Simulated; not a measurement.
# Pb8F8Br8, a composed functional: a self-consistent calculation at fixed positions

Program: an electronic-structure code (development build), plane waves with its own PAW datasets. The cell is strained, with displaced atoms. It was generated, and needn't be a real material.

## Input

Lengths are in Å, energies in eV and positions fractional. Keys for the starting density, mixing and convergence are left out.

```yaml
crystal:
  lattice:
    - [8.423196, 0.033085, 0.030062]
    - [0.033085, 8.410426, -0.039515]
    - [0.027293, -0.035875, 7.694552]
  atoms:
    - { symbol: Pb, position: [0.003109, 0.251251, 0.190276] }
    - { symbol: Pb, position: [0.996608, 0.749862, 0.189765] }
    - { symbol: Pb, position: [0.502162, 0.252608, 0.201046] }
    - { symbol: Pb, position: [0.498514, 0.754702, 0.193552] }
    - { symbol: Pb, position: [0.248926, 0.998333, 0.796017] }
    - { symbol: Pb, position: [0.250621, 0.501956, 0.8012] }
    - { symbol: Pb, position: [0.750588, 0.99974, 0.805111] }
    - { symbol: Pb, position: [0.745424, 0.497817, 0.803096] }
    - { symbol: F, position: [0.994715, 0.001356, 0.004282] }
    - { symbol: F, position: [0.99576, 0.497504, 0.002877] }
    - { symbol: F, position: [0.502303, 0.996155, 0.000441] }
    - { symbol: F, position: [0.500833, 0.498127, 0.00478] }
    - { symbol: F, position: [0.253037, 0.254619, 0.997592] }
    - { symbol: F, position: [0.252767, 0.750641, 0.001732] }
    - { symbol: F, position: [0.745297, 0.247717, 0.999807] }
    - { symbol: F, position: [0.747031, 0.745821, 6.1e-05] }
    - { symbol: Br, position: [0.998635, 0.252708, 0.654644] }
    - { symbol: Br, position: [0.997836, 0.748202, 0.647331] }
    - { symbol: Br, position: [0.496229, 0.24651, 0.647213] }
    - { symbol: Br, position: [0.494978, 0.753117, 0.646178] }
    - { symbol: Br, position: [0.242331, 0.997769, 0.352107] }
    - { symbol: Br, position: [0.251255, 0.501913, 0.347401] }
    - { symbol: Br, position: [0.75267, 0.002135, 0.349289] }
    - { symbol: Br, position: [0.754343, 0.501612, 0.346097] }
kpoints:
  mp_grid: { grid: [2, 2, 3], shift: [0.5, 0.5, 0.0] }
magnetization:
  spin_polarized: false
scf:
  occupations: { method: fermi_dirac }
  lower_state_search: "off"
hamiltonian:
  pseudopotentials: { kind: paw }
  xc: { exchange: r2scan, correlation: pbe }
basis:
  ecutwfc: 500
```

## Result

- Free energy: -124191.5695 eV per cell, -5174.6487 eV per atom (its zero depends on the PAW datasets)
- Energy extrapolated to zero smearing: -124191.5695 eV per cell
- Valence electrons: 224
- k-points at the start of the run: 6
- Spin: not polarised

Electrons near each atom are the smooth valence density's integral over a sphere (radii in Å: Pb 1.40, F 0.96, Br 1.40). The spheres may overlap, only waves up to 11 Å⁻¹ are summed, and the values aren't ionic charges.

| Atom | Electrons |
|---|---|
| Pb 1 | 11.69 |
| Pb 2 | 11.69 |
| Pb 3 | 11.68 |
| Pb 4 | 11.69 |
| Pb 5 | 11.68 |
| Pb 6 | 11.68 |
| Pb 7 | 11.69 |
| Pb 8 | 11.68 |
| F 9 | 6.71 |
| F 10 | 6.71 |
| F 11 | 6.71 |
| F 12 | 6.71 |
| F 13 | 6.71 |
| F 14 | 6.71 |
| F 15 | 6.71 |
| F 16 | 6.71 |
| Br 17 | 6.12 |
| Br 18 | 6.11 |
| Br 19 | 6.12 |
| Br 20 | 6.12 |
| Br 21 | 6.12 |
| Br 22 | 6.12 |
| Br 23 | 6.12 |
| Br 24 | 6.12 |

Long-wave Fourier components of the smooth valence density, as its integral over the cell times exp(-iG·r), in electrons:

| h k l | d, Å | Re | Im |
|---|---|---|---|
| 1 0 0 | 8.423 | -0.33 | 0.41 |
| 0 1 0 | 8.410 | -0.11 | 0.19 |
| 0 0 1 | 7.694 | 58.0 | -0.25 |
| 1 1 0 | 5.975 | 0.48 | 0.05 |
| 1 -1 0 | 5.928 | -0.27 | 0.36 |
| 0 1 -1 | 5.704 | -0.86 | -0.19 |
| 1 0 1 | 5.701 | 0.84 | 1.33 |
| 1 0 -1 | 5.661 | -0.31 | 1.65 |
| 0 1 1 | 5.650 | -0.55 | 0.52 |
| 1 1 -1 | 4.723 | -0.37 | -0.25 |
| 1 -1 1 | 4.723 | 0.10 | 1.09 |
| 1 1 1 | 4.715 | 0.48 | 0.10 |
| 1 -1 -1 | 4.670 | 0.26 | 1.70 |
| 2 0 0 | 4.211 | 0.00 | 0.52 |

This state isn't known to be the ground state.
